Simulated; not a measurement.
# Se4BAs, PBE: a self-consistent calculation at fixed positions

Program: an electronic-structure code (development build), plane waves with its own PAW datasets. The cell is a known structure type with other elements put in, at an estimated volume. It was generated, and needn't be a real material.

## Input

Lengths are in Å, energies in eV and positions fractional. Keys for the starting density, mixing and convergence are left out.

```yaml
crystal:
  lattice:
    - [0.0, 5.67153, 0.0]
    - [6.049632, 0.0, 0.0]
    - [3.024816, 2.835765, -4.882918]
  atoms:
    - { symbol: Se, position: [0.405, 0.315, 0.77] }
    - { symbol: Se, position: [0.825, 0.915, 0.77] }
    - { symbol: Se, position: [0.595, 0.085, 0.23] }
    - { symbol: Se, position: [0.175, 0.685, 0.23] }
    - { symbol: B, position: [0.5, 0.0, 0.0] }
    - { symbol: As, position: [0.0, 0.0, 0.0] }
kpoints:
  mp_grid: { grid: [4, 4, 4], shift: [0.0, 0.0, 0.5] }
magnetization:
  spin_polarized: false
scf:
  occupations: { method: gaussian, width: 0.1285 }
  lower_state_search: "off"
hamiltonian:
  pseudopotentials: { kind: paw }
  xc: pbe
basis:
  ecutwfc: 420
```

## Result

- Free energy: -26888.1449 eV per cell, -4481.3575 eV per atom (its zero depends on the PAW datasets)
- Energy extrapolated to zero smearing: -26888.1448 eV per cell
- Valence electrons: 82
- k-points at the start of the run: 17
- Spin: not polarised

Electrons near each atom are the smooth valence density's integral over a sphere (radii in Å: Se 1.40, B 1.15, As 1.40). The spheres may overlap, only waves up to 11 Å⁻¹ are summed, and the values aren't ionic charges.

| Atom | Electrons |
|---|---|
| Se 1 | 15.12 |
| Se 2 | 15.12 |
| Se 3 | 15.12 |
| Se 4 | 15.12 |
| B 5 | 3.10 |
| As 6 | 14.34 |

Long-wave Fourier components of the smooth valence density, as its integral over the cell times exp(-iG·r), in electrons:

| h k l | d, Å | Re | Im |
|---|---|---|---|
| 0 1 0 | 5.143 | 27.6 | 0.00 |
| 0 1 1 | 5.143 | 27.6 | 0.00 |
| 1 0 0 | 4.904 | 0.19 | 0.00 |
| 1 0 1 | 4.904 | 0.19 | 0.00 |
| 0 0 1 | 4.883 | 21.5 | 0.00 |
| 1 1 1 | 4.138 | 5.82 | 0.00 |
| 1 -1 0 | 4.138 | 5.82 | 0.00 |
| 1 1 0 | 3.157 | 8.40 | 41.0 |
| 1 -1 1 | 3.157 | 8.40 | 41.0 |
| 1 1 2 | 3.157 | 8.40 | -41.0 |
| 1 -1 -1 | 3.157 | 8.40 | -41.0 |
| 0 2 1 | 3.025 | -23.6 | 0.00 |
| 0 1 2 | 2.867 | 3.40 | 0.00 |
| 0 1 -1 | 2.867 | 3.40 | 0.00 |

This state isn't known to be the ground state.
